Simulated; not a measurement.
# Zn4Ca2Sb4, r2SCAN: a self-consistent calculation at fixed positions

Program: an electronic-structure code (development build), plane waves with its own PAW datasets. The cell is disordered. It was generated, and needn't be a real material.

## Input

Lengths are in Å, energies in eV and positions fractional. Keys for the starting density, mixing and convergence are left out.

```yaml
crystal:
  lattice:
    - [6.127485, 0.408392, 1.069207]
    - [1.09083, 6.91502, -1.220012]
    - [0.656374, -0.29257, 7.169798]
  atoms:
    - { symbol: Zn, position: [0.522005, 0.584295, 0.054345] }
    - { symbol: Zn, position: [0.924891, 0.72907, 0.305447] }
    - { symbol: Zn, position: [0.499757, 0.023483, 0.487871] }
    - { symbol: Zn, position: [0.744847, 0.893454, 0.033577] }
    - { symbol: Ca, position: [0.118623, 0.372818, 0.904034] }
    - { symbol: Ca, position: [0.255164, 0.680794, 0.57742] }
    - { symbol: Sb, position: [0.788473, 0.416515, 0.492137] }
    - { symbol: Sb, position: [0.38831, 0.267492, 0.226367] }
    - { symbol: Sb, position: [0.207493, 0.939274, 0.027916] }
    - { symbol: Sb, position: [0.828931, 0.085953, 0.706409] }
kpoints:
  mp_grid: { grid: [3, 3, 3], shift: [0.5, 0.5, 0.0] }
magnetization:
  spin_polarized: false
scf:
  occupations: { method: cold, width: 0.032 }
  lower_state_search: "off"
hamiltonian:
  pseudopotentials: { kind: paw }
  xc: r2scan
basis:
  ecutwfc: 500
```

## Result

- Free energy: -42942.1486 eV per cell, -4294.2149 eV per atom (its zero depends on the PAW datasets)
- Energy extrapolated to zero smearing: -42942.1484 eV per cell
- Valence electrons: 128
- k-points at the start of the run: 14
- Spin: not polarised

Electrons near each atom are the smooth valence density's integral over a sphere (radii in Å: Zn 1.40, Ca 1.40, Sb 1.40). The spheres may overlap, only waves up to 11 Å⁻¹ are summed, and the values aren't ionic charges.

| Atom | Electrons |
|---|---|
| Zn 1 | 10.92 |
| Zn 2 | 10.97 |
| Zn 3 | 10.97 |
| Zn 4 | 11.00 |
| Ca 5 | 8.29 |
| Ca 6 | 8.35 |
| Sb 7 | 12.94 |
| Sb 8 | 12.99 |
| Sb 9 | 13.01 |
| Sb 10 | 12.99 |

Long-wave Fourier components of the smooth valence density, as its integral over the cell times exp(-iG·r), in electrons:

| h k l | d, Å | Re | Im |
|---|---|---|---|
| 0 1 0 | 6.748 | 9.93 | 1.68 |
| 0 0 1 | 6.729 | 4.02 | -11.7 |
| 1 0 0 | 5.834 | -3.68 | 6.64 |
| 0 1 -1 | 5.528 | -0.03 | 1.78 |
| 1 0 1 | 5.276 | -6.72 | -2.34 |
| 1 1 0 | 5.083 | -0.82 | 8.92 |
| 0 1 1 | 4.250 | 12.8 | 15.5 |
| 1 1 1 | 4.205 | 9.15 | 14.3 |
| 1 -1 1 | 4.110 | 4.02 | -5.59 |
| 1 -1 0 | 3.953 | 0.85 | -4.60 |
| 1 1 -1 | 3.922 | -6.29 | -20.6 |
| 1 0 -1 | 3.863 | 4.23 | -23.5 |
| 1 0 2 | 3.397 | -13.6 | 13.2 |
| 0 2 -1 | 3.385 | -4.38 | -1.51 |

This state isn't known to be the ground state.
